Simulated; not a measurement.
# LaBAl2Ru2, PBE: a self-consistent calculation at fixed positions

Program: an electronic-structure code (development build), plane waves with its own PAW datasets. The cell is strained, with displaced atoms. It was generated, and needn't be a real material.

## Input

Lengths are in Å, energies in eV and positions fractional. Keys for the starting density, mixing and convergence are left out.

```yaml
crystal:
  lattice:
    - [4.163562, 0.007627, -0.027361]
    - [0.007627, 4.22429, 0.016898]
    - [-0.036789, 0.022721, 5.657373]
  atoms:
    - { symbol: La, position: [0.99895, 0.963755, 0.530371] }
    - { symbol: B, position: [0.977888, 0.023775, 0.978424] }
    - { symbol: Al, position: [0.50961, 0.515842, 0.251458] }
    - { symbol: Al, position: [0.484485, 0.532825, 0.759084] }
    - { symbol: Ru, position: [0.007435, 0.473821, 0.992522] }
    - { symbol: Ru, position: [0.517381, 0.009056, 0.008575] }
kpoints:
  mp_grid: { grid: [4, 4, 3], shift: [0.5, 0.0, 0.0] }
magnetization:
  spin_polarized: false
scf:
  occupations: { method: cold, width: 0.0834 }
  lower_state_search: "off"
hamiltonian:
  pseudopotentials: { kind: paw }
  xc: pbe
basis:
  ecutwfc: 420
```

## Result

- Free energy: -19241.2340 eV per cell, -3206.8723 eV per atom (its zero depends on the PAW datasets)
- Energy extrapolated to zero smearing: -19241.2341 eV per cell
- Valence electrons: 52
- k-points at the start of the run: 24
- Spin: not polarised

Electrons near each atom are the smooth valence density's integral over a sphere (radii in Å: La 1.40, B 1.15, Al 1.40, Ru 1.40). The spheres may overlap, only waves up to 11 Å⁻¹ are summed, and the values aren't ionic charges.

| Atom | Electrons |
|---|---|
| La 1 | 8.27 |
| B 2 | 3.39 |
| Al 3 | 2.41 |
| Al 4 | 2.55 |
| Ru 5 | 15.60 |
| Ru 6 | 15.58 |

Long-wave Fourier components of the smooth valence density, as its integral over the cell times exp(-iG·r), in electrons:

| h k l | d, Å | Re | Im |
|---|---|---|---|
| 0 0 1 | 5.657 | 22.2 | 1.77 |
| 0 1 0 | 4.224 | 5.67 | -1.14 |
| 1 0 0 | 4.163 | 5.67 | 1.04 |
| 0 1 1 | 3.398 | -3.19 | -3.70 |
| 1 0 -1 | 3.374 | -3.31 | -1.36 |
| 0 1 -1 | 3.372 | -2.71 | -3.75 |
| 1 0 1 | 3.332 | -2.88 | 3.07 |
| 1 1 0 | 2.971 | -12.8 | 1.18 |
| 1 -1 0 | 2.960 | -12.9 | 2.36 |
| 0 0 2 | 2.828 | 21.7 | -1.04 |
| 1 -1 -1 | 2.639 | -18.6 | 2.52 |
| 1 1 -1 | 2.634 | -18.6 | -1.06 |
| 1 1 1 | 2.626 | -18.5 | 0.46 |
| 1 -1 1 | 2.607 | -18.4 | 3.95 |

This state isn't known to be the ground state.
